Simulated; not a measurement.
# Cu2O8Na4, LDA: a self-consistent calculation at fixed positions

Program: an electronic-structure code (development build), plane waves with its own PAW datasets. The cell is a known structure type with other elements put in, at an estimated volume. It was generated, and needn't be a real material.

## Input

Lengths are in Å, energies in eV and positions fractional. Keys for the starting density, mixing and convergence are left out.

```yaml
crystal:
  lattice:
    - [6.21673671, 0.0, 0.0]
    - [-3.10836836, 5.3838556, 0.0]
    - [0.0, 0.0, 7.61482542]
  atoms:
    - { symbol: Cu, position: [0.3333, 0.6667, 0.677] }
    - { symbol: Cu, position: [0.6666, 0.3333, 0.177] }
    - { symbol: O, position: [0.188, 0.376, 0.75] }
    - { symbol: O, position: [0.812, 0.188, 0.25] }
    - { symbol: O, position: [0.624, 0.812, 0.75] }
    - { symbol: O, position: [0.812, 0.624, 0.25] }
    - { symbol: O, position: [0.188, 0.812, 0.75] }
    - { symbol: O, position: [0.376, 0.188, 0.25] }
    - { symbol: O, position: [0.3333, 0.6667, 0.459] }
    - { symbol: O, position: [0.6666, 0.3333, 0.959] }
    - { symbol: Na, position: [0.3333, 0.6667, 0.074] }
    - { symbol: Na, position: [0.6666, 0.3333, 0.574] }
    - { symbol: Na, position: [0.0, 0.0, 0.0] }
    - { symbol: Na, position: [0.0, 0.0, 0.5] }
kpoints:
  mp_grid: { grid: [4, 4, 3], shift: [0.0, 0.0, 0.5] }
magnetization:
  spin_polarized: false
scf:
  occupations: { method: fermi_dirac, width: 0.1084 }
  lower_state_search: "off"
hamiltonian:
  pseudopotentials: { kind: paw }
  xc: lda
basis:
  ecutwfc: 420
```

## Result

- Free energy: -23399.8697 eV per cell, -1671.4193 eV per atom (its zero depends on the PAW datasets)
- Energy extrapolated to zero smearing: -23399.6510 eV per cell
- Valence electrons: 122
- k-points at the start of the run: 17
- Spin: not polarised

Electrons near each atom are the smooth valence density's integral over a sphere (radii in Å: Cu 1.40, O 0.95, Na 1.40). The spheres may overlap, only waves up to 11 Å⁻¹ are summed, and the values aren't ionic charges.

| Atom | Electrons |
|---|---|
| Cu 1 | 21.63 |
| Cu 2 | 21.63 |
| O 3 | 5.53 |
| O 4 | 5.53 |
| O 5 | 5.53 |
| O 6 | 5.53 |
| O 7 | 5.53 |
| O 8 | 5.53 |
| O 9 | 5.48 |
| O 10 | 5.48 |
| Na 11 | 8.08 |
| Na 12 | 8.08 |
| Na 13 | 8.13 |
| Na 14 | 8.13 |

Long-wave Fourier components of the smooth valence density, as its integral over the cell times exp(-iG·r), in electrons:

| h k l | d, Å | Re | Im |
|---|---|---|---|
| 0 1 0 | 5.384 | -14.1 | 0.00 |
| 1 0 0 | 5.384 | -14.1 | -0.01 |
| 1 -1 0 | 5.384 | -14.1 | -0.01 |
| 0 1 1 | 4.396 | -29.2 | -9.80 |
| 0 1 -1 | 4.396 | 29.2 | -9.80 |
| 1 0 1 | 4.396 | 29.2 | 9.81 |
| 1 0 -1 | 4.396 | -29.2 | 9.80 |
| 1 -1 1 | 4.396 | -29.2 | -9.81 |
| 1 -1 -1 | 4.396 | 29.2 | -9.80 |
| 0 0 2 | 3.807 | -17.6 | -31.0 |
| 0 1 2 | 3.109 | 13.8 | 14.5 |
| 0 1 -2 | 3.109 | 13.8 | -14.5 |
| 1 0 2 | 3.109 | 13.8 | 14.5 |
| 1 0 -2 | 3.109 | 13.8 | -14.5 |

This state isn't known to be the ground state.
